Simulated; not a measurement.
# OsKSe2O8, PBE: a self-consistent calculation at fixed positions

Program: an electronic-structure code (development build), plane waves with its own PAW datasets. The cell is a known structure type with other elements put in, at an estimated volume. It was generated, and needn't be a real material.

## Input

Lengths are in Å, energies in eV and positions fractional. Keys for the starting density, mixing and convergence are left out.

```yaml
crystal:
  lattice:
    - [4.182167, 2.648877, 0.0]
    - [4.182167, -2.648877, 0.0]
    - [0.684387, 0.0, -8.032471]
  atoms:
    - { symbol: Os, position: [0.0, 0.0, 0.0] }
    - { symbol: K, position: [0.0, 0.0, 0.5] }
    - { symbol: Se, position: [0.37, 0.37, 0.798] }
    - { symbol: Se, position: [0.63, 0.63, 0.202] }
    - { symbol: O, position: [0.2369, 0.2369, 0.9372] }
    - { symbol: O, position: [0.7631, 0.7631, 0.0628] }
    - { symbol: O, position: [0.3124, 0.3124, 0.63] }
    - { symbol: O, position: [0.6876, 0.6876, 0.37] }
    - { symbol: O, position: [0.7071, 0.2411, 0.819] }
    - { symbol: O, position: [0.7589, 0.2929, 0.181] }
    - { symbol: O, position: [0.2929, 0.7589, 0.181] }
    - { symbol: O, position: [0.2411, 0.7071, 0.819] }
kpoints:
  mp_grid: { grid: [4, 4, 3], shift: [0.0, 0.0, 0.5] }
magnetization:
  spin_polarized: false
scf:
  occupations: { method: methfessel_paxton, width: 0.0534 }
  lower_state_search: "off"
hamiltonian:
  pseudopotentials: { kind: paw }
  xc: pbe
basis:
  ecutwfc: 420
```

## Result

- Free energy: -28383.4746 eV per cell, -2365.2896 eV per atom (its zero depends on the PAW datasets)
- Energy extrapolated to zero smearing: -28383.4738 eV per cell
- Valence electrons: 105
- k-points at the start of the run: 17
- Spin: not polarised

Electrons near each atom are the smooth valence density's integral over a sphere (radii in Å: Os 1.40, K 1.40, Se 1.40, O 0.95). The spheres may overlap, only waves up to 11 Å⁻¹ are summed, and the values aren't ionic charges.

| Atom | Electrons |
|---|---|
| Os 1 | 15.10 |
| K 2 | 7.81 |
| Se 3 | 20.91 |
| Se 4 | 20.91 |
| O 5 | 6.10 |
| O 6 | 6.10 |
| O 7 | 6.07 |
| O 8 | 6.07 |
| O 9 | 6.05 |
| O 10 | 6.05 |
| O 11 | 6.05 |
| O 12 | 6.05 |

Long-wave Fourier components of the smooth valence density, as its integral over the cell times exp(-iG·r), in electrons:

| h k l | d, Å | Re | Im |
|---|---|---|---|
| 0 0 1 | 8.033 | 27.7 | 0.00 |
| 0 1 0 | 4.471 | -4.26 | 0.00 |
| 1 0 0 | 4.471 | -4.26 | 0.00 |
| 1 1 0 | 4.167 | 18.3 | 0.00 |
| 0 0 2 | 4.016 | -9.25 | 0.00 |
| 0 1 1 | 3.984 | 30.8 | 0.00 |
| 1 0 1 | 3.984 | 30.8 | 0.00 |
| 1 1 1 | 3.834 | -25.0 | 0.00 |
| 0 1 -1 | 3.833 | -25.1 | 0.00 |
| 1 0 -1 | 3.833 | -25.1 | 0.00 |
| 1 1 -1 | 3.577 | 40.0 | 0.00 |
| 0 1 2 | 3.058 | 35.1 | 0.00 |
| 1 0 2 | 3.058 | 35.1 | 0.00 |
| 1 1 2 | 3.023 | -10.6 | 0.00 |

This state isn't known to be the ground state.
